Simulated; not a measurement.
# Cu2O4Ga2, a composed functional: a self-consistent calculation at fixed positions

Program: an electronic-structure code (development build), plane waves with its own PAW datasets. The cell is strained, with displaced atoms. It was generated, and needn't be a real material.

## Input

Lengths are in Å, energies in eV and positions fractional. Keys for the starting density, mixing and convergence are left out.

```yaml
crystal:
  lattice:
    - [1.486188, 2.630245, -0.015487]
    - [-1.491194, 2.633136, -0.015367]
    - [-0.000454, -0.067687, 11.451296]
  atoms:
    - { symbol: Cu, position: [0.326901, 0.357415, 0.25694] }
    - { symbol: Cu, position: [0.645144, 0.698343, 0.755764] }
    - { symbol: O, position: [0.334201, 0.30996, 0.09494] }
    - { symbol: O, position: [0.678366, 0.668928, 0.583532] }
    - { symbol: O, position: [0.377299, 0.309199, 0.40823] }
    - { symbol: O, position: [0.653296, 0.634336, 0.929849] }
    - { symbol: Ga, position: [0.930617, 0.007208, 0.999157] }
    - { symbol: Ga, position: [0.056972, 0.963098, 0.49462] }
kpoints:
  mp_grid: { grid: [5, 5, 1], shift: [0, 0, 0] }
magnetization:
  spin_polarized: false
scf:
  occupations: { method: fermi_dirac }
hamiltonian:
  pseudopotentials: { kind: paw }
  xc:
    exchange: pbe
    correlation: pbe
    exx: { coeff: 0.143, omega: 0.109 }
basis:
  ecutwfc: 420
```

## Result

The hybrid ran on the mesh above. Its free energy and density were then corrected to a 7×7×2 mesh, by adding the change that a PBE run showed between the two meshes.

- Free energy: -23084.9729 eV per cell, -2885.6216 eV per atom (its zero depends on the PAW datasets)
- Valence electrons: 88
- k-points at the start of the run: 13
- Spin: not polarised

Electrons near each atom are the smooth valence density's integral over a sphere (radii in Å: Cu 1.40, O 0.95, Ga 1.40). The spheres may overlap, only waves up to 11 Å⁻¹ are summed, and the values aren't ionic charges.

| Atom | Electrons |
|---|---|
| Cu 1 | 19.24 |
| Cu 2 | 18.46 |
| O 3 | 5.78 |
| O 4 | 5.75 |
| O 5 | 5.84 |
| O 6 | 5.83 |
| Ga 7 | 13.17 |
| Ga 8 | 12.84 |

Long-wave Fourier components of the smooth valence density, as the integral over the cell of the density times exp(-iG·r), in electrons:

| h k l | d, Å | Re | Im |
|---|---|---|---|
| 0 0 1 | 11.451 | 0.05 | -1.47 |
| 0 0 2 | 5.725 | -1.39 | 2.96 |
| 0 0 3 | 3.817 | 1.37 | -0.87 |
| 0 0 4 | 2.863 | 36.6 | -2.49 |
| 1 1 0 | 2.631 | -4.41 | 2.92 |
| 0 1 0 | 2.594 | -4.03 | 2.82 |
| 1 0 0 | 2.589 | -8.29 | -0.02 |
| 1 1 -1 | 2.571 | -30.8 | 3.67 |
| 1 1 1 | 2.558 | 30.3 | 0.43 |
| 0 1 -1 | 2.533 | 29.8 | -4.93 |
| 1 0 -1 | 2.529 | 29.0 | 7.92 |
| 0 1 1 | 2.526 | -30.3 | 1.75 |
| 1 0 1 | 2.522 | -29.1 | 5.22 |
| 1 1 -2 | 2.402 | 24.9 | -2.01 |

This state isn't known to be the ground state.
